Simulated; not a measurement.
# K4P4Ni2, PBEsol: a self-consistent calculation at fixed positions

Program: an electronic-structure code (development build), plane waves with its own PAW datasets. The cell is a known structure type with other elements put in, then strained and with its atoms displaced. It was generated, and needn't be a real material.

## Input

Lengths are in Å, energies in eV and positions fractional. Keys for the starting density, mixing and convergence are left out.

```yaml
crystal:
  lattice:
    - [6.486732, 0.098013, -0.048334]
    - [3.140502, -6.590722, -0.022611]
    - [0.042033, 0.001289, -5.62851]
  atoms:
    - { symbol: K, position: [0.408456, 0.182144, 0.757533] }
    - { symbol: K, position: [0.586849, 0.804019, 0.243939] }
    - { symbol: K, position: [0.803329, 0.416269, 0.745389] }
    - { symbol: K, position: [0.214345, 0.586024, 0.256935] }
    - { symbol: P, position: [0.29887, 0.814583, 0.75807] }
    - { symbol: P, position: [0.70736, 0.204195, 0.236395] }
    - { symbol: P, position: [0.084185, 0.198502, 0.254751] }
    - { symbol: P, position: [0.934478, 0.78983, 0.742699] }
    - { symbol: Ni, position: [0.994564, 0.00125, 0.985164] }
    - { symbol: Ni, position: [0.998191, 0.009256, 0.473033] }
kpoints:
  mp_grid: { grid: [3, 3, 3], shift: [0.0, 0.5, 0.0] }
magnetization:
  spin_polarized: false
scf:
  occupations: { method: fermi_dirac }
  lower_state_search: "off"
hamiltonian:
  pseudopotentials: { kind: paw }
  xc: pbesol
basis:
  ecutwfc: 420
```

## Result

- Free energy: -20638.0889 eV per cell, -2063.8089 eV per atom (its zero depends on the PAW datasets)
- Energy extrapolated to zero smearing: -20638.0625 eV per cell
- Valence electrons: 92
- k-points at the start of the run: 14
- Spin: not polarised

Electrons near each atom are the smooth valence density's integral over a sphere (radii in Å: K 1.40, P 1.39, Ni 1.38). The spheres may overlap, only waves up to 11 Å⁻¹ are summed, and the values aren't ionic charges.

| Atom | Electrons |
|---|---|
| K 1 | 7.86 |
| K 2 | 7.86 |
| K 3 | 7.90 |
| K 4 | 7.89 |
| P 5 | 4.45 |
| P 6 | 4.48 |
| P 7 | 4.66 |
| P 8 | 4.49 |
| Ni 9 | 17.98 |
| Ni 10 | 18.00 |

Long-wave Fourier components of the smooth valence density, as its integral over the cell times exp(-iG·r), in electrons:

| h k l | d, Å | Re | Im |
|---|---|---|---|
| 0 1 0 | 6.637 | 31.5 | -0.85 |
| 1 0 0 | 5.898 | 29.6 | -0.02 |
| 1 1 0 | 5.757 | 29.8 | -1.71 |
| 0 0 1 | 5.628 | 0.50 | -1.24 |
| 0 1 -1 | 4.293 | -5.85 | 1.09 |
| 0 1 1 | 4.292 | 7.56 | -0.06 |
| 1 0 1 | 4.100 | -3.30 | 0.15 |
| 1 1 1 | 4.051 | 2.41 | -1.46 |
| 1 0 -1 | 4.044 | 1.83 | 0.85 |
| 1 1 -1 | 3.998 | -2.47 | 3.50 |
| 1 -1 0 | 3.708 | 21.4 | 1.47 |
| 1 2 0 | 3.604 | 23.0 | -1.06 |
| 0 2 0 | 3.319 | 18.9 | -2.54 |
| 2 1 0 | 3.242 | 43.4 | 0.41 |

This state isn't known to be the ground state.
